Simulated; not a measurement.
# BeOs, LDA: a self-consistent calculation at fixed positions

Program: an electronic-structure code (development build), plane waves with its own PAW datasets. The cell is a known structure type with other elements put in, then strained and with its atoms displaced. It was generated, and needn't be a real material.

## Input

Lengths are in Å, energies in eV and positions fractional. Keys for the starting density, mixing and convergence are left out.

```yaml
crystal:
  lattice:
    - [2.81338, -0.020123, -0.075813]
    - [-0.020123, 2.781336, -0.134843]
    - [-0.075813, -0.134843, 2.801247]
  atoms:
    - { symbol: Be, position: [0.510138, 0.51047, 0.51213] }
    - { symbol: Os, position: [0.026144, 0.968257, 0.982423] }
kpoints:
  mp_grid: { grid: [6, 6, 6], shift: [0.5, 0.5, 0.5] }
magnetization:
  spin_polarized: false
scf:
  occupations: { method: gaussian, width: 0.0101 }
  lower_state_search: "off"
hamiltonian:
  pseudopotentials: { kind: paw }
  xc: lda
basis:
  ecutwfc: 420
```

## Result

- Free energy: -11206.5319 eV per cell, -5603.2659 eV per atom (its zero depends on the PAW datasets)
- Energy extrapolated to zero smearing: -11206.5317 eV per cell
- Valence electrons: 18
- k-points at the start of the run: 108
- Spin: not polarised

Electrons near each atom are the smooth valence density's integral over a sphere (radii in Å: Be 1.31, Os 1.40). The spheres may overlap, only waves up to 11 Å⁻¹ are summed, and the values aren't ionic charges.

| Atom | Electrons |
|---|---|
| Be 1 | 2.80 |
| Os 2 | 15.13 |

Long-wave Fourier components of the smooth valence density, as its integral over the cell times exp(-iG·r), in electrons:

| h k l | d, Å | Re | Im |
|---|---|---|---|
| 1 0 0 | 2.810 | 7.81 | -1.36 |
| 0 0 1 | 2.788 | 7.82 | 0.99 |
| 0 1 0 | 2.771 | 7.64 | 1.72 |
| 0 1 -1 | 2.068 | 5.51 | 0.48 |
| 1 0 -1 | 2.036 | 5.15 | -1.41 |
| 1 -1 0 | 1.992 | 4.77 | -1.77 |
| 1 1 0 | 1.955 | 4.89 | 0.15 |
| 1 0 1 | 1.927 | 4.73 | -0.27 |
| 0 1 1 | 1.877 | 4.23 | 1.33 |
| 1 1 -1 | 1.688 | 3.58 | -0.27 |
| 1 -1 1 | 1.645 | 3.28 | -0.84 |
| 1 -1 -1 | 1.598 | 2.82 | -1.41 |
| 1 1 1 | 1.526 | 2.77 | 0.37 |
| 2 0 0 | 1.405 | 1.88 | -0.66 |

This state isn't known to be the ground state.
